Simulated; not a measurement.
# Yb2Cd2Si2B, r2SCAN: a self-consistent calculation at fixed positions

Program: an electronic-structure code (development build), plane waves with its own PAW datasets. The cell is a crystal's, with a point defect. It was generated, and needn't be a real material.

## Input

Lengths are in Å, energies in eV and positions fractional. Keys for the starting density, mixing and convergence are left out.

```yaml
crystal:
  lattice:
    - [4.333327, -0.109236, -0.061411]
    - [-0.109236, 4.458614, 0.032158]
    - [-0.109487, 0.057334, 7.380394]
  atoms:
    - { symbol: Yb, position: [0.265252, 0.271618, 0.658053] }
    - { symbol: Yb, position: [0.746436, 0.74239, 0.338954] }
    - { symbol: Cd, position: [0.728476, 0.233148, 0.002587] }
    - { symbol: Cd, position: [0.24301, 0.746446, 0.001547] }
    - { symbol: Si, position: [0.241404, 0.262937, 0.224538] }
    - { symbol: Si, position: [0.73923, 0.750841, 0.764369] }
    - { symbol: B, position: [0.720482, 0.71876, 0.978283] }
kpoints:
  mp_grid: { grid: [4, 4, 3], shift: [0.0, 0.0, 0.0] }
magnetization:
  spin_polarized: false
scf:
  occupations: { method: fermi_dirac }
  lower_state_search: standard
hamiltonian:
  pseudopotentials: { kind: paw }
  xc: r2scan
basis:
  ecutwfc: 500
```

## Result

- Free energy: -45579.7862 eV per cell, -6511.3980 eV per atom (its zero depends on the PAW datasets)
- Energy extrapolated to zero smearing: -45579.6719 eV per cell
- Valence electrons: 99
- k-points at the start of the run: 26
- Spin: not polarised

Electrons near each atom are the smooth valence density's integral over a sphere (radii in Å: Yb 1.40, Cd 1.40, Si 1.40, B 1.15). The spheres may overlap, only waves up to 11 Å⁻¹ are summed, and the values aren't ionic charges.

| Atom | Electrons |
|---|---|
| Yb 1 | 21.99 |
| Yb 2 | 21.99 |
| Cd 3 | 19.08 |
| Cd 4 | 19.12 |
| Si 5 | 3.23 |
| Si 6 | 4.00 |
| B 7 | 3.54 |

Long-wave Fourier components of the smooth valence density, as its integral over the cell times exp(-iG·r), in electrons:

| h k l | d, Å | Re | Im |
|---|---|---|---|
| 0 0 1 | 7.378 | 16.6 | -0.40 |
| 0 1 0 | 4.454 | -2.86 | 2.47 |
| 1 0 0 | 4.328 | -4.24 | 2.15 |
| 0 1 1 | 3.837 | 29.8 | 0.87 |
| 0 1 -1 | 3.790 | -24.3 | 3.38 |
| 1 0 -1 | 3.780 | -27.8 | 3.36 |
| 0 0 2 | 3.689 | 13.3 | -0.88 |
| 1 0 1 | 3.688 | 26.5 | 0.56 |
| 1 -1 0 | 3.183 | 10.2 | -0.21 |
| 1 1 0 | 3.030 | -9.54 | 6.14 |
| 1 -1 -1 | 2.956 | -41.5 | -1.21 |
| 1 -1 1 | 2.891 | -42.6 | -0.40 |
| 0 1 2 | 2.861 | -27.7 | 1.97 |
| 1 0 -2 | 2.848 | 28.8 | -0.43 |

This state isn't known to be the ground state.
